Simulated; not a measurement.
# Br5O6K, a composed functional: a self-consistent calculation at fixed positions

Program: an electronic-structure code (development build), plane waves with its own PAW datasets. The cell is a known structure type with other elements put in, then strained and with its atoms displaced. It was generated, and needn't be a real material.

## Input

Lengths are in Å, energies in eV and positions fractional. Keys for the starting density, mixing and convergence are left out.

```yaml
crystal:
  lattice:
    - [2.799638, 4.861903, 0.000893]
    - [-2.794143, 4.85873, -0.005466]
    - [0.010844, -0.004502, 9.547084]
  atoms:
    - { symbol: Br, position: [0.337162, 0.332403, 0.210897] }
    - { symbol: Br, position: [0.675615, 0.689162, 0.202473] }
    - { symbol: Br, position: [0.318756, 0.35225, 0.793757] }
    - { symbol: Br, position: [0.642976, 0.712903, 0.78919] }
    - { symbol: Br, position: [0.967389, 0.019834, 0.004507] }
    - { symbol: O, position: [0.516636, 0.495641, 0.303691] }
    - { symbol: O, position: [0.517743, 0.984759, 0.308947] }
    - { symbol: O, position: [0.99612, 0.501136, 0.315015] }
    - { symbol: O, position: [0.020228, 0.496146, 0.676509] }
    - { symbol: O, position: [0.503324, 0.959763, 0.674655] }
    - { symbol: O, position: [0.466924, 0.519632, 0.68195] }
    - { symbol: K, position: [0.988385, 0.015585, 0.504043] }
kpoints:
  mp_grid: { grid: [4, 4, 2], shift: [0.5, 0.0, 0.5] }
magnetization:
  spin_polarized: false
scf:
  occupations: { method: methfessel_paxton, width: 0.0959 }
  lower_state_search: "off"
hamiltonian:
  pseudopotentials: { kind: paw }
  xc:
    exchange: { pbe: { weight: 1.0, kappa: 0.504, mu: 0.1051 } }
    correlation: pbesol
basis:
  ecutwfc: 420
```

## Result

- Free energy: -18459.0658 eV per cell, -1538.2555 eV per atom (its zero depends on the PAW datasets)
- Energy extrapolated to zero smearing: -18459.0647 eV per cell
- Valence electrons: 80
- k-points at the start of the run: 16
- Spin: not polarised

Electrons near each atom are the smooth valence density's integral over a sphere (radii in Å: Br 1.40, O 0.95, K 1.40). The spheres may overlap, only waves up to 11 Å⁻¹ are summed, and the values aren't ionic charges.

| Atom | Electrons |
|---|---|
| Br 1 | 6.49 |
| Br 2 | 6.75 |
| Br 3 | 6.47 |
| Br 4 | 6.90 |
| Br 5 | 5.90 |
| O 6 | 5.53 |
| O 7 | 5.64 |
| O 8 | 5.54 |
| O 9 | 5.52 |
| O 10 | 5.73 |
| O 11 | 5.50 |
| K 12 | 7.76 |

Long-wave Fourier components of the smooth valence density, as its integral over the cell times exp(-iG·r), in electrons:

| h k l | d, Å | Re | Im |
|---|---|---|---|
| 0 0 1 | 9.547 | -9.27 | -0.44 |
| 1 1 0 | 4.860 | -9.12 | 0.70 |
| 1 0 0 | 4.851 | -8.19 | 0.65 |
| 0 1 0 | 4.846 | -6.99 | 2.13 |
| 0 0 2 | 4.774 | -25.6 | -2.61 |
| 1 1 -1 | 4.333 | 0.28 | 0.59 |
| 1 1 1 | 4.330 | 0.35 | 1.45 |
| 1 0 1 | 4.327 | 2.79 | 0.66 |
| 0 1 -1 | 4.325 | 2.21 | -0.64 |
| 1 0 -1 | 4.322 | -3.70 | 0.70 |
| 0 1 1 | 4.317 | -1.53 | -0.25 |
| 1 1 -2 | 3.407 | 20.9 | -0.12 |
| 1 0 2 | 3.405 | 20.2 | 1.90 |
| 0 1 -2 | 3.405 | 19.2 | -2.69 |

This state isn't known to be the ground state.
